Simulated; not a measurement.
# Ga4Ni2Y2, PBE: a self-consistent calculation at fixed positions

Program: an electronic-structure code (development build), plane waves with its own PAW datasets. The cell is strained, with displaced atoms. It was generated, and needn't be a real material.

## Input

Lengths are in Å, energies in eV and positions fractional. Keys for the starting density, mixing and convergence are left out.

```yaml
crystal:
  lattice:
    - [4.195108, 0.059639, -0.008082]
    - [2.025008, -5.060316, 0.06975]
    - [0.012951, 0.097212, -6.838168]
  atoms:
    - { symbol: Ga, position: [0.370096, 0.293947, 0.931428] }
    - { symbol: Ga, position: [0.628519, 0.724199, 0.427146] }
    - { symbol: Ga, position: [0.648961, 0.69362, 0.057287] }
    - { symbol: Ga, position: [0.338144, 0.284951, 0.561566] }
    - { symbol: Ni, position: [0.772161, 0.418929, 0.772825] }
    - { symbol: Ni, position: [0.206136, 0.55553, 0.260055] }
    - { symbol: "Y", position: [0.06502, 0.872094, 0.758901] }
    - { symbol: "Y", position: [0.889179, 0.154244, 0.244653] }
kpoints:
  mp_grid: { grid: [5, 4, 3], shift: [0.5, 0.0, 0.0] }
magnetization:
  spin_polarized: false
scf:
  occupations: { method: cold, width: 0.2976 }
  lower_state_search: "off"
hamiltonian:
  pseudopotentials: { kind: paw }
  xc: pbe
basis:
  ecutwfc: 420
```

## Result

- Free energy: -34513.5726 eV per cell, -4314.1966 eV per atom (its zero depends on the PAW datasets)
- Energy extrapolated to zero smearing: -34513.5831 eV per cell
- Valence electrons: 110
- k-points at the start of the run: 31
- Spin: not polarised

Electrons near each atom are the smooth valence density's integral over a sphere (radii in Å: Ga 1.40, Ni 1.38, Y 1.40). The spheres may overlap, only waves up to 11 Å⁻¹ are summed, and the values aren't ionic charges.

| Atom | Electrons |
|---|---|
| Ga 1 | 12.26 |
| Ga 2 | 12.10 |
| Ga 3 | 12.21 |
| Ga 4 | 12.15 |
| Ni 5 | 17.77 |
| Ni 6 | 17.76 |
| Y 7 | 8.88 |
| Y 8 | 8.88 |

Long-wave Fourier components of the smooth valence density, as its integral over the cell times exp(-iG·r), in electrons:

| h k l | d, Å | Re | Im |
|---|---|---|---|
| 0 0 1 | 6.836 | 2.43 | -0.15 |
| 0 1 0 | 5.087 | -30.4 | -3.40 |
| 0 1 -1 | 4.138 | -20.9 | -3.12 |
| 0 1 1 | 4.026 | 14.9 | 0.92 |
| 1 0 0 | 3.917 | -8.08 | 1.58 |
| 1 1 0 | 3.839 | -5.22 | 0.95 |
| 1 0 1 | 3.419 | -10.2 | 4.45 |
| 0 0 2 | 3.418 | -13.7 | 8.10 |
| 1 0 -1 | 3.378 | 9.76 | 5.93 |
| 1 1 -1 | 3.359 | -8.22 | -5.73 |
| 1 1 1 | 3.336 | 14.8 | 1.52 |
| 0 1 -2 | 2.875 | 11.7 | 6.41 |
| 0 1 2 | 2.800 | 10.8 | -2.18 |
| 1 -1 0 | 2.674 | 16.7 | 0.91 |

This state isn't known to be the ground state.
